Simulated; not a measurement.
# CRe, a composed functional: a self-consistent calculation at fixed positions

Program: an electronic-structure code (development build), plane waves with its own PAW datasets. The cell is a known structure type with other elements put in, then strained and with its atoms displaced. It was generated, and needn't be a real material.

## Input

Lengths are in Å, energies in eV and positions fractional. Keys for the starting density, mixing and convergence are left out.

```yaml
crystal:
  lattice:
    - [2.78804, 0.004814, 0.01341]
    - [0.004814, 2.760068, -0.035331]
    - [0.01341, -0.035331, 2.877776]
  atoms:
    - { symbol: C, position: [0.030431, 0.975165, 0.999666] }
    - { symbol: Re, position: [0.482323, 0.439965, 0.509011] }
kpoints:
  mp_grid: { grid: [6, 6, 6], shift: [0.0, 0.5, 0.0] }
magnetization:
  spin_polarized: false
scf:
  occupations: { method: fermi_dirac }
  lower_state_search: "off"
hamiltonian:
  pseudopotentials: { kind: paw }
  xc: { exchange: r2scan, correlation: pbesol }
basis:
  ecutwfc: 500
```

## Result

- Free energy: -11143.3133 eV per cell, -5571.6567 eV per atom (its zero depends on the PAW datasets)
- Energy extrapolated to zero smearing: -11143.2856 eV per cell
- Valence electrons: 19
- k-points at the start of the run: 108
- Spin: not polarised

Electrons near each atom are the smooth valence density's integral over a sphere (radii in Å: C 1.06, Re 1.40). The spheres may overlap, only waves up to 11 Å⁻¹ are summed, and the values aren't ionic charges.

| Atom | Electrons |
|---|---|
| C 1 | 3.69 |
| Re 2 | 13.72 |

Long-wave Fourier components of the smooth valence density, as its integral over the cell times exp(-iG·r), in electrons:

| h k l | d, Å | Re | Im |
|---|---|---|---|
| 0 0 1 | 2.877 | -5.60 | 0.46 |
| 1 0 0 | 2.788 | -5.40 | -1.28 |
| 0 1 0 | 2.759 | -4.84 | -2.44 |
| 0 1 -1 | 2.017 | 5.35 | 2.12 |
| 1 0 1 | 2.012 | 5.73 | 0.03 |
| 1 0 -1 | 1.993 | 5.56 | 0.54 |
| 0 1 1 | 1.967 | 5.25 | 1.55 |
| 1 1 0 | 1.965 | 4.95 | 2.02 |
| 1 -1 0 | 1.958 | 5.22 | -1.51 |
| 1 -1 1 | 1.637 | -2.18 | 0.72 |
| 1 1 -1 | 1.631 | -1.88 | -1.49 |
| 1 1 1 | 1.614 | -1.99 | -1.17 |
| 1 -1 -1 | 1.600 | -2.17 | 0.40 |
| 0 0 2 | 1.438 | 2.36 | -0.23 |

This state isn't known to be the ground state.
